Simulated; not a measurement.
# O2S6Na6P2, PBE: a self-consistent calculation at fixed positions

Program: an electronic-structure code (development build), plane waves with its own PAW datasets. The cell is strained, with displaced atoms. It was generated, and needn't be a real material.

## Input

Lengths are in Å, energies in eV and positions fractional. Keys for the starting density, mixing and convergence are left out.

```yaml
crystal:
  lattice:
    - [4.655747, 5.588329, 0.009592]
    - [4.718621, -5.640118, 0.040654]
    - [-0.031342, 0.015959, -5.745288]
  atoms:
    - { symbol: O, position: [0.802026, 0.178842, 0.37871] }
    - { symbol: O, position: [0.180184, 0.806733, 0.897093] }
    - { symbol: S, position: [0.623702, 0.376015, 0.736992] }
    - { symbol: S, position: [0.384171, 0.6175, 0.230731] }
    - { symbol: Na, position: [0.33106, 0.084328, 0.758635] }
    - { symbol: Na, position: [0.681887, 0.907745, 0.250022] }
    - { symbol: Na, position: [0.9208, 0.68908, 0.746571] }
    - { symbol: Na, position: [0.068867, 0.312097, 0.249163] }
    - { symbol: S, position: [0.685682, 0.956473, 0.772267] }
    - { symbol: S, position: [0.309321, 0.062288, 0.272099] }
    - { symbol: S, position: [0.039428, 0.301677, 0.769839] }
    - { symbol: S, position: [0.960842, 0.690717, 0.273422] }
    - { symbol: P, position: [0.793547, 0.205784, 0.638141] }
    - { symbol: P, position: [0.203068, 0.800856, 0.1453] }
    - { symbol: Na, position: [0.374306, 0.635211, 0.719994] }
    - { symbol: Na, position: [0.632706, 0.377462, 0.220106] }
kpoints:
  mp_grid: { grid: [3, 3, 3], shift: [0.5, 0.0, 0.0] }
magnetization:
  spin_polarized: false
scf:
  occupations: { method: fermi_dirac }
  lower_state_search: "off"
hamiltonian:
  pseudopotentials: { kind: paw }
  xc: pbe
basis:
  ecutwfc: 420
```

## Result

- Free energy: -16990.7302 eV per cell, -1061.9206 eV per atom (its zero depends on the PAW datasets)
- Energy extrapolated to zero smearing: -16990.7302 eV per cell
- Valence electrons: 112
- k-points at the start of the run: 14
- Spin: not polarised

Electrons near each atom are the smooth valence density's integral over a sphere (radii in Å: O 0.95, S 1.32, Na 1.40, P 1.39). The spheres may overlap, only waves up to 11 Å⁻¹ are summed, and the values aren't ionic charges.

| Atom | Electrons |
|---|---|
| O 1 | 5.95 |
| O 2 | 6.02 |
| S 3 | 5.60 |
| S 4 | 5.48 |
| Na 5 | 8.36 |
| Na 6 | 8.41 |
| Na 7 | 8.42 |
| Na 8 | 8.41 |
| S 9 | 5.55 |
| S 10 | 5.48 |
| S 11 | 5.61 |
| S 12 | 5.62 |
| P 13 | 7.15 |
| P 14 | 7.29 |
| Na 15 | 8.29 |
| Na 16 | 8.32 |

Long-wave Fourier components of the smooth valence density, as the integral over the cell of the density times exp(-iG·r), in electrons:

| h k l | d, Å | Re | Im |
|---|---|---|---|
| 0 1 0 | 7.235 | 2.12 | 0.14 |
| 1 0 0 | 7.157 | 1.09 | 1.44 |
| 0 0 1 | 5.745 | 0.67 | -0.59 |
| 1 -1 0 | 5.614 | -13.1 | -0.32 |
| 1 1 0 | 4.687 | 5.53 | 0.08 |
| 0 1 -1 | 4.525 | 7.88 | 7.96 |
| 1 0 -1 | 4.490 | -7.90 | -8.37 |
| 0 1 1 | 4.473 | -7.69 | 8.98 |
| 1 0 1 | 4.470 | 8.08 | -10.1 |
| 1 -1 1 | 4.026 | 9.84 | -8.53 |
| 1 -1 -1 | 4.004 | -10.0 | -6.40 |
| 1 1 -1 | 3.651 | 1.67 | 0.00 |
| 0 2 0 | 3.618 | -14.6 | -0.95 |
| 1 1 1 | 3.613 | -1.08 | -1.02 |

This state isn't known to be the ground state.
